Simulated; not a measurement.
# Si2ThMn2, PBE: a self-consistent calculation at fixed positions

Program: an electronic-structure code (development build), plane waves with its own PAW datasets. The cell is disordered. It was generated, and needn't be a real material.

## Input

Lengths are in Å, energies in eV and positions fractional. Keys for the starting density, mixing and convergence are left out.

```yaml
crystal:
  lattice:
    - [4.410124, 0.906331, -0.41385]
    - [0.429505, 5.002197, 0.488495]
    - [-0.869857, 0.049306, 4.42783]
  atoms:
    - { symbol: Si, position: [0.455526, 0.321663, 0.583266] }
    - { symbol: Si, position: [0.994067, 0.483958, 0.171353] }
    - { symbol: Th, position: [0.293676, 0.864111, 0.968868] }
    - { symbol: Mn, position: [0.825459, 0.085531, 0.317298] }
    - { symbol: Mn, position: [0.789812, 0.629372, 0.604309] }
kpoints:
  mp_grid: { grid: [4, 4, 4], shift: [0.0, 0.5, 0.0] }
magnetization:
  spin_polarized: false
scf:
  occupations: { method: fermi_dirac }
  lower_state_search: "off"
hamiltonian:
  pseudopotentials: { kind: paw }
  xc: pbe
basis:
  ecutwfc: 420
```

## Result

- Free energy: -22301.6008 eV per cell, -4460.3202 eV per atom (its zero depends on the PAW datasets)
- Energy extrapolated to zero smearing: -22301.4411 eV per cell
- Valence electrons: 50
- k-points at the start of the run: 32
- Spin: not polarised

Electrons near each atom are the smooth valence density's integral over a sphere (radii in Å: Si 1.40, Th 1.40, Mn 1.40). The spheres may overlap, only waves up to 11 Å⁻¹ are summed, and the values aren't ionic charges.

| Atom | Electrons |
|---|---|
| Si 1 | 3.39 |
| Si 2 | 3.67 |
| Th 3 | 8.61 |
| Mn 4 | 14.50 |
| Mn 5 | 14.62 |

Long-wave Fourier components of the smooth valence density, as its integral over the cell times exp(-iG·r), in electrons:

| h k l | d, Å | Re | Im |
|---|---|---|---|
| 0 1 0 | 4.775 | 3.53 | 5.92 |
| 0 0 1 | 4.269 | -9.28 | -3.30 |
| 1 0 0 | 4.131 | 6.98 | 16.1 |
| 1 1 0 | 3.755 | 1.27 | -2.66 |
| 1 0 -1 | 3.581 | -7.40 | -12.0 |
| 0 1 1 | 3.508 | -5.28 | -11.2 |
| 1 1 -1 | 3.046 | -3.16 | 9.73 |
| 0 1 -1 | 2.933 | 13.7 | 10.9 |
| 1 -1 0 | 2.732 | 1.55 | -0.35 |
| 1 -1 -1 | 2.713 | -21.8 | -2.36 |
| 1 1 1 | 2.636 | 11.8 | -12.8 |
| 1 0 1 | 2.591 | -0.82 | -16.5 |
| 1 2 0 | 2.418 | 20.3 | -2.95 |
| 0 2 0 | 2.388 | 3.61 | -14.1 |

This state isn't known to be the ground state.
